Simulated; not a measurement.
# Ce3Au5Bi3Na2Ge2, PBE: a self-consistent calculation at fixed positions

Program: an electronic-structure code (development build), plane waves with its own PAW datasets. The cell is a stack of two films. It was generated, and needn't be a real material.

## Input

Lengths are in Å, energies in eV and positions fractional. Keys for the starting density, mixing and convergence are left out.

```yaml
crystal:
  lattice:
    - [4.662124, 0.125903, 0.111432]
    - [2.458803, 4.881869, -0.054588]
    - [0.413876, -0.403789, 16.615599]
  atoms:
    - { symbol: Ce, position: [0.920168, 0.341039, 0.193147] }
    - { symbol: Ce, position: [0.271629, 0.672502, 0.415841] }
    - { symbol: Ce, position: [0.59014, 0.997635, 0.632813] }
    - { symbol: Au, position: [0.937474, 0.340754, 0.026968] }
    - { symbol: Au, position: [0.270036, 0.676438, 0.252108] }
    - { symbol: Au, position: [0.611037, 0.999902, 0.469295] }
    - { symbol: Bi, position: [0.277638, 0.677153, 0.078168] }
    - { symbol: Bi, position: [0.597611, 0.007824, 0.305308] }
    - { symbol: Bi, position: [0.953837, 0.318656, 0.52725] }
    - { symbol: Na, position: [0.245562, 0.509261, 0.721755] }
    - { symbol: Na, position: [0.05311, 0.869455, 0.919294] }
    - { symbol: Ge, position: [0.928989, 0.097068, 0.740307] }
    - { symbol: Ge, position: [0.76524, 0.435976, 0.85216] }
    - { symbol: Au, position: [0.328406, 0.304066, 0.917544] }
    - { symbol: Au, position: [0.5548, 0.894659, 0.796187] }
kpoints:
  mp_grid: { grid: [5, 4, 1], shift: [0.5, 0.5, 0.5] }
magnetization:
  spin_polarized: false
scf:
  occupations: { method: fermi_dirac }
  lower_state_search: "off"
hamiltonian:
  pseudopotentials: { kind: paw }
  xc: pbe
basis:
  ecutwfc: 420
```

## Result

- Free energy: -134228.8858 eV per cell, -8948.5924 eV per atom (its zero depends on the PAW datasets)
- Energy extrapolated to zero smearing: -134228.5328 eV per cell
- Valence electrons: 222
- k-points at the start of the run: 10
- Spin: not polarised

Electrons near each atom are the smooth valence density's integral over a sphere (radii in Å: Ce 1.40, Au 1.40, Bi 1.40, Na 1.40, Ge 1.40). The spheres may overlap, only waves up to 11 Å⁻¹ are summed, and the values aren't ionic charges.

| Atom | Electrons |
|---|---|
| Ce 1 | 9.38 |
| Ce 2 | 9.40 |
| Ce 3 | 9.54 |
| Au 4 | 18.01 |
| Au 5 | 18.05 |
| Au 6 | 18.10 |
| Bi 7 | 12.89 |
| Bi 8 | 12.98 |
| Bi 9 | 12.94 |
| Na 10 | 8.41 |
| Na 11 | 8.45 |
| Ge 12 | 13.17 |
| Ge 13 | 13.07 |
| Au 14 | 18.04 |
| Au 15 | 18.03 |

Long-wave Fourier components of the smooth valence density, as its integral over the cell times exp(-iG·r), in electrons:

| h k l | d, Å | Re | Im |
|---|---|---|---|
| 0 0 1 | 16.586 | 14.8 | 13.3 |
| 0 0 2 | 8.293 | -4.47 | 26.3 |
| 0 0 3 | 5.529 | -15.2 | -0.89 |
| 0 1 0 | 4.809 | 5.30 | -9.83 |
| 0 1 -1 | 4.681 | -52.7 | -22.6 |
| 0 1 1 | 4.559 | -12.0 | 3.37 |
| 1 1 0 | 4.282 | -1.96 | 2.50 |
| 0 1 -2 | 4.252 | -7.49 | -35.8 |
| 1 1 1 | 4.171 | 20.0 | -32.9 |
| 0 0 4 | 4.147 | 35.7 | -4.64 |
| 1 1 -1 | 4.122 | 8.23 | 0.21 |
| 1 0 0 | 4.101 | -2.66 | -2.15 |
| 0 1 2 | 4.074 | -12.8 | -14.3 |
| 1 0 1 | 4.043 | 0.46 | -16.0 |

This state isn't known to be the ground state.
